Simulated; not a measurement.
# La2B2Al4Ru4, PBE: a self-consistent calculation at fixed positions

Program: an electronic-structure code (development build), plane waves with its own PAW datasets. The cell is a slab in vacuum. It was generated, and needn't be a real material.

## Input

Lengths are in Å, energies in eV and positions fractional. Keys for the starting density, mixing and convergence are left out.

```yaml
crystal:
  lattice:
    - [4.067553, 0.0, 0.0]
    - [-0.079279, -7.245936, 0.0]
    - [0.0, 0.0, 23.43913917]
  atoms:
    - { symbol: La, position: [0.027319, 0.710026, 0.44418364] }
    - { symbol: La, position: [0.002965, 0.04023, 0.60434391] }
    - { symbol: B, position: [0.975748, 0.039629, 0.3626413] }
    - { symbol: B, position: [0.004569, 0.395667, 0.52362212] }
    - { symbol: Al, position: [0.546405, 0.06687, 0.49036117] }
    - { symbol: Al, position: [0.503153, 0.447988, 0.6373587] }
    - { symbol: Al, position: [0.464483, 0.338933, 0.41110897] }
    - { symbol: Al, position: [0.47833, 0.688061, 0.55708932] }
    - { symbol: Ru, position: [0.49201, 0.043054, 0.36431271] }
    - { symbol: Ru, position: [0.464028, 0.404439, 0.5312325] }
    - { symbol: Ru, position: [0.0641, 0.175715, 0.44945657] }
    - { symbol: Ru, position: [0.034313, 0.52759, 0.60018426] }
kpoints:
  mp_grid: { grid: [5, 3, 1], shift: [0.0, 0.0, 0.0] }
magnetization:
  spin_polarized: false
scf:
  occupations: { method: fermi_dirac }
  lower_state_search: "off"
hamiltonian:
  pseudopotentials: { kind: paw }
  xc: pbe
efield:
  axis: 3
  dipole_correction: true
basis:
  ecutwfc: 420
```

## Result

- Free energy: -38472.6484 eV per cell, -3206.0540 eV per atom (its zero depends on the PAW datasets)
- Energy extrapolated to zero smearing: -38472.4796 eV per cell
- Valence electrons: 104
- k-points at the start of the run: 8
- Spin: not polarised

Electrons near each atom are the smooth valence density's integral over a sphere (radii in Å: La 1.40, B 1.15, Al 1.40, Ru 1.40). The spheres may overlap, only waves up to 11 Å⁻¹ are summed, and the values aren't ionic charges.

| Atom | Electrons |
|---|---|
| La 1 | 8.13 |
| La 2 | 8.12 |
| B 3 | 2.84 |
| B 4 | 3.23 |
| Al 5 | 2.40 |
| Al 6 | 2.60 |
| Al 7 | 2.46 |
| Al 8 | 2.72 |
| Ru 9 | 15.28 |
| Ru 10 | 15.78 |
| Ru 11 | 15.46 |
| Ru 12 | 15.62 |

Long-wave Fourier components of the smooth valence density, as its integral over the cell times exp(-iG·r), in electrons:

| h k l | d, Å | Re | Im |
|---|---|---|---|
| 0 0 1 | 23.439 | -87.4 | -1.92 |
| 0 0 2 | 11.720 | 47.5 | 0.85 |
| 0 0 3 | 7.813 | -6.43 | 3.00 |
| 0 1 0 | 7.246 | -1.24 | -20.0 |
| 0 1 1 | 6.923 | 0.66 | -3.54 |
| 0 1 -1 | 6.923 | 8.88 | 38.8 |
| 0 1 2 | 6.163 | -6.45 | 18.6 |
| 0 1 -2 | 6.163 | -18.0 | -42.7 |
| 0 0 4 | 5.860 | -17.5 | -6.00 |
| 0 1 3 | 5.313 | 12.6 | -18.7 |
| 0 1 -3 | 5.313 | 20.9 | 32.2 |
| 0 0 5 | 4.688 | 19.9 | 4.23 |
| 0 1 4 | 4.556 | -12.9 | 8.11 |
| 0 1 -4 | 4.556 | -14.3 | -16.3 |

This state isn't known to be the ground state.
